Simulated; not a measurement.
# MoF4, PBE: a self-consistent calculation at fixed positions

Program: an electronic-structure code (development build), plane waves with its own PAW datasets. The system is an isolated atom, molecule or cluster in a periodic box.

## Input

Lengths are in Å, energies in eV and positions fractional. Keys for the starting density, mixing and convergence are left out.

```yaml
crystal:
  lattice:
    - [11.610491, 0.0, 0.0]
    - [0.0, 11.578624, 0.0]
    - [0.0, 0.0, 11.691055]
  atoms:
    - { symbol: Mo, position: [0.462076576, 0.495168429, 0.527039451], spin: 2 }
    - { symbol: F, position: [0.423152765, 0.442931283, 0.363383768] }
    - { symbol: F, position: [0.365905245, 0.633087702, 0.564170512] }
    - { symbol: F, position: [0.634094755, 0.537608346, 0.532992647] }
    - { symbol: F, position: [0.427191056, 0.366912298, 0.636616232] }
kpoints:
  mp_grid: { grid: [1, 1, 1], shift: [0.0, 0.0, 0.0] }
magnetization:
  spin_polarized: true
scf:
  occupations: { method: fermi_dirac, width: 0.0244 }
hamiltonian:
  pseudopotentials: { kind: paw }
  xc: pbe
basis:
  ecutwfc: 420
```

## Result

- Free energy: -8187.8401 eV per cell, -1637.5680 eV per atom (its zero depends on the PAW datasets)
- Energy extrapolated to zero smearing: -8187.8401 eV per cell
- Valence electrons: 42
- k-points at the start of the run: 1
- Spin: collinear
- Total spin moment of the cell: about 2.0 μB

Electrons near each atom are the smooth valence density's integral over a sphere (radii in Å: Mo 1.40, F 0.96). The spheres may overlap, only waves up to 11 Å⁻¹ are summed, and the values aren't ionic charges. The spin moments are the program's own, from other spheres that don't overlap.

| Atom | Electrons | Spin moment, μB |
|---|---|---|
| Mo 1 | 12.33 | 1.10 |
| F 2 | 6.59 | 0.05 |
| F 3 | 6.61 | 0.05 |
| F 4 | 6.59 | 0.05 |
| F 5 | 6.61 | 0.05 |

Long-wave Fourier components of the smooth valence density, as its integral over the cell times exp(-iG·r), in electrons:

| h k l | d, Å | Re | Im |
|---|---|---|---|
| 0 0 1 | 11.691 | -35.0 | 6.34 |
| 1 0 0 | 11.611 | -34.2 | -9.36 |
| 0 1 0 | 11.579 | -35.5 | -1.21 |
| 1 0 1 | 8.238 | 29.7 | 1.80 |
| 1 0 -1 | 8.238 | 27.0 | 11.4 |
| 0 1 1 | 8.227 | 29.7 | -4.84 |
| 0 1 -1 | 8.227 | 30.2 | 2.80 |
| 1 1 0 | 8.199 | 28.3 | 8.95 |
| 1 -1 0 | 8.199 | 30.0 | 3.68 |
| 1 1 1 | 6.713 | -24.9 | -1.59 |
| 1 1 -1 | 6.713 | -24.1 | -7.91 |
| 1 -1 1 | 6.713 | -24.2 | -1.24 |
| 1 -1 -1 | 6.713 | -24.7 | -6.07 |
| 0 0 2 | 5.846 | 19.2 | -11.2 |

This state isn't known to be the ground state.
